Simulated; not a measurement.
# Ca2Sn2Si2C10, a composed functional: a self-consistent calculation at fixed positions

Program: an electronic-structure code (development build), plane waves with its own PAW datasets. The cell is a known structure type with other elements put in, at an estimated volume. It was generated, and needn't be a real material.

## Input

Lengths are in Å, energies in eV and positions fractional. Keys for the starting density, mixing and convergence are left out.

```yaml
crystal:
  lattice:
    - [-7.074702, 0.0, 0.0]
    - [-1.306773, -4.389511, 3.025562]
    - [-1.306773, 4.389511, 3.025562]
  atoms:
    - { symbol: Ca, position: [0.75, 0.83684, 0.16316] }
    - { symbol: Ca, position: [0.25, 0.16316, 0.83684] }
    - { symbol: Sn, position: [0.5, 0.5, 0.5] }
    - { symbol: Sn, position: [0.0, 0.5, 0.5] }
    - { symbol: Si, position: [0.25, 0.81829, 0.18171] }
    - { symbol: Si, position: [0.75, 0.18171, 0.81829] }
    - { symbol: C, position: [0.25, 0.4139, 0.5861] }
    - { symbol: C, position: [0.75, 0.5861, 0.4139] }
    - { symbol: C, position: [0.0876, 0.107, 0.2434] }
    - { symbol: C, position: [0.4124, 0.7566, 0.893] }
    - { symbol: C, position: [0.9124, 0.893, 0.7566] }
    - { symbol: C, position: [0.5876, 0.2434, 0.107] }
    - { symbol: C, position: [0.6288, 0.17928, 0.60332] }
    - { symbol: C, position: [0.8712, 0.39668, 0.82072] }
    - { symbol: C, position: [0.3712, 0.82072, 0.39668] }
    - { symbol: C, position: [0.1288, 0.60332, 0.17928] }
kpoints:
  mp_grid: { grid: [3, 4, 4], shift: [0.5, 0.0, 0.0] }
magnetization:
  spin_polarized: false
scf:
  occupations: { method: fermi_dirac }
  lower_state_search: "off"
hamiltonian:
  pseudopotentials: { kind: paw }
  xc: { exchange: { pbe: 0.43, slater: 0.57 }, correlation: lyp }
basis:
  ecutwfc: 420
```

## Result

- Free energy: -18991.2416 eV per cell, -1186.9526 eV per atom (its zero depends on the PAW datasets)
- Energy extrapolated to zero smearing: -18991.0773 eV per cell
- Valence electrons: 96
- k-points at the start of the run: 17
- Spin: not polarised

Electrons near each atom are the smooth valence density's integral over a sphere (radii in Å: Ca 1.40, Sn 1.40, Si 1.40, C 1.06). The spheres may overlap, only waves up to 11 Å⁻¹ are summed, and the values aren't ionic charges.

| Atom | Electrons |
|---|---|
| Ca 1 | 8.88 |
| Ca 2 | 8.88 |
| Sn 3 | 13.56 |
| Sn 4 | 13.56 |
| Si 5 | 6.74 |
| Si 6 | 6.74 |
| C 7 | 3.82 |
| C 8 | 3.82 |
| C 9 | 3.86 |
| C 10 | 3.86 |
| C 11 | 3.86 |
| C 12 | 3.86 |
| C 13 | 3.88 |
| C 14 | 3.88 |
| C 15 | 3.88 |
| C 16 | 3.88 |

Long-wave Fourier components of the smooth valence density, as its integral over the cell times exp(-iG·r), in electrons:

| h k l | d, Å | Re | Im |
|---|---|---|---|
| 0 0 1 | 4.982 | -14.5 | 0.00 |
| 0 1 0 | 4.982 | -14.5 | 0.00 |
| 1 0 1 | 4.777 | 5.05 | 0.00 |
| 1 1 0 | 4.777 | -5.05 | 0.00 |
| 0 1 -1 | 4.389 | 11.1 | 0.00 |
| 1 1 -1 | 3.637 | -3.35 | 0.00 |
| 1 -1 1 | 3.637 | 3.35 | 0.00 |
| 1 0 -1 | 3.447 | -2.53 | 0.00 |
| 1 -1 0 | 3.447 | 2.53 | 0.00 |
| 2 0 1 | 3.249 | -27.4 | 0.00 |
| 2 1 0 | 3.249 | -27.4 | 0.00 |
| 2 0 0 | 3.247 | 1.39 | 0.00 |
| 0 1 1 | 3.026 | 31.2 | 0.00 |
| 2 1 1 | 2.847 | -2.18 | 0.00 |

This state isn't known to be the ground state.
